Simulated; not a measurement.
# Ti2Se2, r2SCAN: a self-consistent calculation at fixed positions

Program: an electronic-structure code (development build), plane waves with its own PAW datasets. The cell is a known structure type with other elements put in, at an estimated volume. It was generated, and needn't be a real material.

## Input

Lengths are in Å, energies in eV and positions fractional. Keys for the starting density, mixing and convergence are left out.

```yaml
crystal:
  lattice:
    - [5.51347971, 2.75673985, 2.75673985]
    - [2.75673985, 5.51347971, 2.75673985]
    - [2.75673985, 2.75673985, 5.51347971]
  atoms:
    - { symbol: Ti, position: [0.0, 0.0, 0.0], spin: 2.0 }
    - { symbol: Ti, position: [0.5, 0.5, 0.5], spin: 2.0 }
    - { symbol: Se, position: [0.25, 0.25, 0.25] }
    - { symbol: Se, position: [0.75, 0.75, 0.75] }
kpoints:
  mp_grid: { grid: [5, 5, 5], shift: [0.5, 0.5, 0.5] }
magnetization:
  spin_polarized: true
scf:
  occupations: { method: fermi_dirac }
hamiltonian:
  pseudopotentials: { kind: paw }
  xc: r2scan
basis:
  ecutwfc: 500
```

## Result

- Free energy: -15969.3324 eV per cell, -3992.3331 eV per atom (its zero depends on the PAW datasets)
- Energy extrapolated to zero smearing: -15969.2944 eV per cell
- Valence electrons: 56
- k-points at the start of the run: 63 (the crystal's symmetry wasn't imposed)
- Spin: collinear
- Total spin moment of the cell: about 0.0 μB

Electrons near each atom are the smooth valence density's integral over a sphere (radii in Å: Ti 1.40, Se 1.40). The spheres may overlap, only waves up to 11 Å⁻¹ are summed, and the values aren't ionic charges. The spin moments are the program's own, from other spheres that don't overlap.

| Atom | Electrons | Spin moment, μB |
|---|---|---|
| Ti 1 | 10.62 | -1.49 |
| Ti 2 | 10.62 | 1.49 |
| Se 3 | 15.22 | 0.00 |
| Se 4 | 15.22 | 0.00 |

Long-wave Fourier components of the smooth valence density, as the integral over the cell of the density times exp(-iG·r), in electrons:

| h k l | d, Å | Re | Im |
|---|---|---|---|
| 0 1 1 | 3.183 | -7.46 | 0.00 |
| 1 1 0 | 3.183 | -7.46 | 0.00 |
| 1 0 1 | 3.183 | -7.46 | 0.00 |
| 2 2 2 | 3.183 | -7.40 | 0.00 |
| 1 1 2 | 2.757 | 34.2 | 0.00 |
| 1 2 1 | 2.757 | 34.2 | 0.00 |
| 2 1 1 | 2.757 | 34.2 | 0.00 |
| 0 1 -1 | 1.949 | 24.5 | 0.00 |
| 1 0 -1 | 1.949 | 24.5 | 0.00 |
| 1 -1 0 | 1.949 | 24.5 | 0.00 |
| 3 3 2 | 1.949 | 24.8 | 0.00 |
| 2 3 3 | 1.949 | 24.8 | 0.00 |
| 3 2 3 | 1.949 | 24.8 | 0.00 |
| 0 0 2 | 1.662 | -5.33 | 0.00 |

This state isn't known to be the ground state.
